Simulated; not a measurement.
# Cr6Ru2, a composed functional: a self-consistent calculation at fixed positions

Program: an electronic-structure code (development build), plane waves with its own PAW datasets. The cell is a known structure type with other elements put in, at an estimated volume. It was generated, and needn't be a real material.

## Input

Lengths are in Å, energies in eV and positions fractional. Keys for the starting density, mixing and convergence are left out.

```yaml
crystal:
  lattice:
    - [4.716444, 0.0, 0.0]
    - [0.0, 4.716444, 0.0]
    - [0.0, 0.0, 4.716444]
  atoms:
    - { symbol: Cr, position: [0.25, 0.0, 0.5] }
    - { symbol: Cr, position: [0.5, 0.75, 0.0] }
    - { symbol: Cr, position: [0.75, 0.0, 0.5] }
    - { symbol: Cr, position: [0.5, 0.25, 0.0] }
    - { symbol: Cr, position: [0.0, 0.5, 0.75] }
    - { symbol: Cr, position: [0.0, 0.5, 0.25] }
    - { symbol: Ru, position: [0.0, 0.0, 0.0] }
    - { symbol: Ru, position: [0.5, 0.5, 0.5] }
kpoints:
  mp_grid: { grid: [4, 4, 4], shift: [0.0, 0.0, 0.0] }
magnetization:
  spin_polarized: false
scf:
  occupations: { method: methfessel_paxton, width: 0.017 }
  lower_state_search: "off"
hamiltonian:
  pseudopotentials: { kind: paw }
  xc: { exchange: slater, correlation: lyp }
basis:
  ecutwfc: 420
```

## Result

- Free energy: -31202.2196 eV per cell, -3900.2775 eV per atom (its zero depends on the PAW datasets)
- Energy extrapolated to zero smearing: -31202.2195 eV per cell
- Valence electrons: 116
- k-points at the start of the run: 10
- Spin: not polarised

Electrons near each atom are the smooth valence density's integral over a sphere (radii in Å: Cr 1.40, Ru 1.40). The spheres may overlap, only waves up to 11 Å⁻¹ are summed, and the values aren't ionic charges.

| Atom | Electrons |
|---|---|
| Cr 1 | 13.71 |
| Cr 2 | 13.71 |
| Cr 3 | 13.71 |
| Cr 4 | 13.71 |
| Cr 5 | 13.71 |
| Cr 6 | 13.71 |
| Ru 7 | 15.37 |
| Ru 8 | 15.37 |

Long-wave Fourier components of the smooth valence density, as its integral over the cell times exp(-iG·r), in electrons:

| h k l | d, Å | Re | Im |
|---|---|---|---|
| 0 1 1 | 3.335 | 0.97 | 0.00 |
| 0 1 -1 | 3.335 | 0.97 | 0.00 |
| 1 0 1 | 3.335 | 0.97 | 0.00 |
| 1 0 -1 | 3.335 | 0.97 | 0.00 |
| 1 1 0 | 3.335 | 0.97 | 0.00 |
| 1 -1 0 | 3.335 | 0.97 | 0.00 |
| 0 0 2 | 2.358 | 30.2 | 0.00 |
| 0 2 0 | 2.358 | 30.2 | 0.00 |
| 2 0 0 | 2.358 | 30.2 | 0.00 |
| 0 1 2 | 2.109 | 27.6 | 0.00 |
| 0 1 -2 | 2.109 | 27.6 | 0.00 |
| 0 2 1 | 2.109 | -27.6 | 0.00 |
| 0 2 -1 | 2.109 | -27.6 | 0.00 |
| 1 0 2 | 2.109 | -27.6 | 0.00 |

This state isn't known to be the ground state.
